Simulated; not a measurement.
# Sb4I4Cl3Br, a composed functional: a self-consistent calculation at fixed positions

Program: an electronic-structure code (development build), plane waves with its own PAW datasets. The cell is a crystal's, with a point defect. It was generated, and needn't be a real material.

## Input

Lengths are in Å, energies in eV and positions fractional. Keys for the starting density, mixing and convergence are left out.

```yaml
crystal:
  lattice:
    - [8.879072, -0.017255, -0.006079]
    - [-0.008374, 4.305883, -0.045142]
    - [-0.007391, -0.113097, 10.765263]
  atoms:
    - { symbol: Sb, position: [0.8844, 0.251836, 0.357151] }
    - { symbol: Sb, position: [0.627107, 0.891745, 0.886916] }
    - { symbol: Sb, position: [0.299574, 0.223773, 0.113725] }
    - { symbol: Sb, position: [0.111112, 0.725772, 0.633755] }
    - { symbol: I, position: [0.995426, 0.713776, 0.199724] }
    - { symbol: I, position: [0.479123, 0.348245, 0.717816] }
    - { symbol: I, position: [0.528696, 0.754409, 0.348016] }
    - { symbol: I, position: [0.997508, 0.26364, 0.826882] }
    - { symbol: Cl, position: [0.158655, 0.230981, 0.437876] }
    - { symbol: Cl, position: [0.330549, 0.674939, 0.919559] }
    - { symbol: Cl, position: [0.664102, 0.330259, 0.038992] }
    - { symbol: Br, position: [0.843826, 0.75974, 0.571855] }
kpoints:
  mp_grid: { grid: [2, 4, 2], shift: [0.0, 0.0, 0.0] }
magnetization:
  spin_polarized: false
scf:
  occupations: { method: fermi_dirac }
  lower_state_search: "off"
hamiltonian:
  pseudopotentials: { kind: paw }
  xc: { exchange: r2scan, correlation: pbe }
basis:
  ecutwfc: 500
```

## Result

- Free energy: -62148.3448 eV per cell, -5179.0287 eV per atom (its zero depends on the PAW datasets)
- Energy extrapolated to zero smearing: -62148.1968 eV per cell
- Valence electrons: 156
- k-points at the start of the run: 12
- Spin: not polarised

Electrons near each atom are the smooth valence density's integral over a sphere (radii in Å: Sb 1.40, I 1.40, Cl 1.28, Br 1.40). The spheres may overlap, only waves up to 11 Å⁻¹ are summed, and the values aren't ionic charges.

| Atom | Electrons |
|---|---|
| Sb 1 | 12.81 |
| Sb 2 | 12.75 |
| Sb 3 | 12.70 |
| Sb 4 | 12.82 |
| I 5 | 15.04 |
| I 6 | 15.07 |
| I 7 | 15.02 |
| I 8 | 15.02 |
| Cl 9 | 6.18 |
| Cl 10 | 6.18 |
| Cl 11 | 6.22 |
| Br 12 | 6.13 |

Long-wave Fourier components of the smooth valence density, as its integral over the cell times exp(-iG·r), in electrons:

| h k l | d, Å | Re | Im |
|---|---|---|---|
| 0 0 1 | 10.764 | 3.33 | 2.87 |
| 1 0 0 | 8.879 | 7.72 | -1.79 |
| 1 0 -1 | 6.854 | -13.8 | 4.98 |
| 1 0 1 | 6.845 | -8.04 | -9.69 |
| 0 0 2 | 5.382 | -22.5 | 12.8 |
| 1 0 -2 | 4.605 | 17.9 | 9.83 |
| 1 0 2 | 4.599 | -30.6 | -9.85 |
| 2 0 0 | 4.439 | 36.0 | -5.25 |
| 0 1 0 | 4.305 | -6.31 | -2.53 |
| 2 0 -1 | 4.106 | -24.0 | -7.44 |
| 2 0 1 | 4.102 | 4.84 | 5.91 |
| 0 1 -1 | 4.027 | -4.65 | -7.19 |
| 0 1 1 | 3.969 | 12.1 | -13.1 |
| 1 -1 0 | 3.880 | 2.70 | 9.55 |

This state isn't known to be the ground state.
